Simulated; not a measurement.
# TiIn2Cl6, RPBE: a self-consistent calculation at fixed positions

Program: an electronic-structure code (development build), plane waves with its own PAW datasets. The cell is a known structure type with other elements put in, at an estimated volume. It was generated, and needn't be a real material.

## Input

Lengths are in Å, energies in eV and positions fractional. Keys for the starting density, mixing and convergence are left out.

```yaml
crystal:
  lattice:
    - [0.0, 4.76900625, 4.76900625]
    - [4.76900625, 0.0, 4.76900625]
    - [4.76900625, 4.76900625, 0.0]
  atoms:
    - { symbol: Ti, position: [0.0, 0.0, 0.0] }
    - { symbol: In, position: [0.25, 0.25, 0.25] }
    - { symbol: In, position: [0.75, 0.75, 0.75] }
    - { symbol: Cl, position: [0.765, 0.235, 0.235] }
    - { symbol: Cl, position: [0.235, 0.765, 0.235] }
    - { symbol: Cl, position: [0.235, 0.765, 0.765] }
    - { symbol: Cl, position: [0.765, 0.235, 0.765] }
    - { symbol: Cl, position: [0.235, 0.235, 0.765] }
    - { symbol: Cl, position: [0.765, 0.765, 0.235] }
kpoints:
  mp_grid: { grid: [3, 3, 3], shift: [0.0, 0.0, 0.0] }
magnetization:
  spin_polarized: false
scf:
  occupations: { method: fermi_dirac, width: 0.024 }
  lower_state_search: "off"
hamiltonian:
  pseudopotentials: { kind: paw }
  xc: rpbe
basis:
  ecutwfc: 420
```

## Result

- Free energy: -20226.4942 eV per cell, -2247.3882 eV per atom (its zero depends on the PAW datasets)
- Energy extrapolated to zero smearing: -20226.4942 eV per cell
- Valence electrons: 80
- k-points at the start of the run: 4
- Spin: not polarised

Electrons near each atom are the smooth valence density's integral over a sphere (radii in Å: Ti 1.40, In 1.40, Cl 1.28). The spheres may overlap, only waves up to 11 Å⁻¹ are summed, and the values aren't ionic charges.

| Atom | Electrons |
|---|---|
| Ti 1 | 11.62 |
| In 2 | 11.19 |
| In 3 | 11.19 |
| Cl 4 | 6.29 |
| Cl 5 | 6.29 |
| Cl 6 | 6.29 |
| Cl 7 | 6.29 |
| Cl 8 | 6.29 |
| Cl 9 | 6.29 |

Long-wave Fourier components of the smooth valence density, as its integral over the cell times exp(-iG·r), in electrons:

| h k l | d, Å | Re | Im |
|---|---|---|---|
| 0 0 1 | 5.507 | 13.2 | 0.00 |
| 0 1 0 | 5.507 | 13.2 | 0.00 |
| 1 0 0 | 5.507 | 13.2 | 0.00 |
| 1 1 1 | 5.507 | 13.2 | 0.00 |
| 0 1 1 | 4.769 | 0.26 | 0.00 |
| 1 0 1 | 4.769 | 0.26 | 0.00 |
| 1 1 0 | 4.769 | 0.26 | 0.00 |
| 0 1 -1 | 3.372 | 16.4 | 0.00 |
| 1 0 -1 | 3.372 | 16.4 | 0.00 |
| 1 1 2 | 3.372 | 16.4 | 0.00 |
| 1 2 1 | 3.372 | 16.4 | 0.00 |
| 1 -1 0 | 3.372 | 16.4 | 0.00 |
| 2 1 1 | 3.372 | 16.4 | 0.00 |
| 0 1 2 | 2.876 | 6.32 | 0.00 |

This state isn't known to be the ground state.
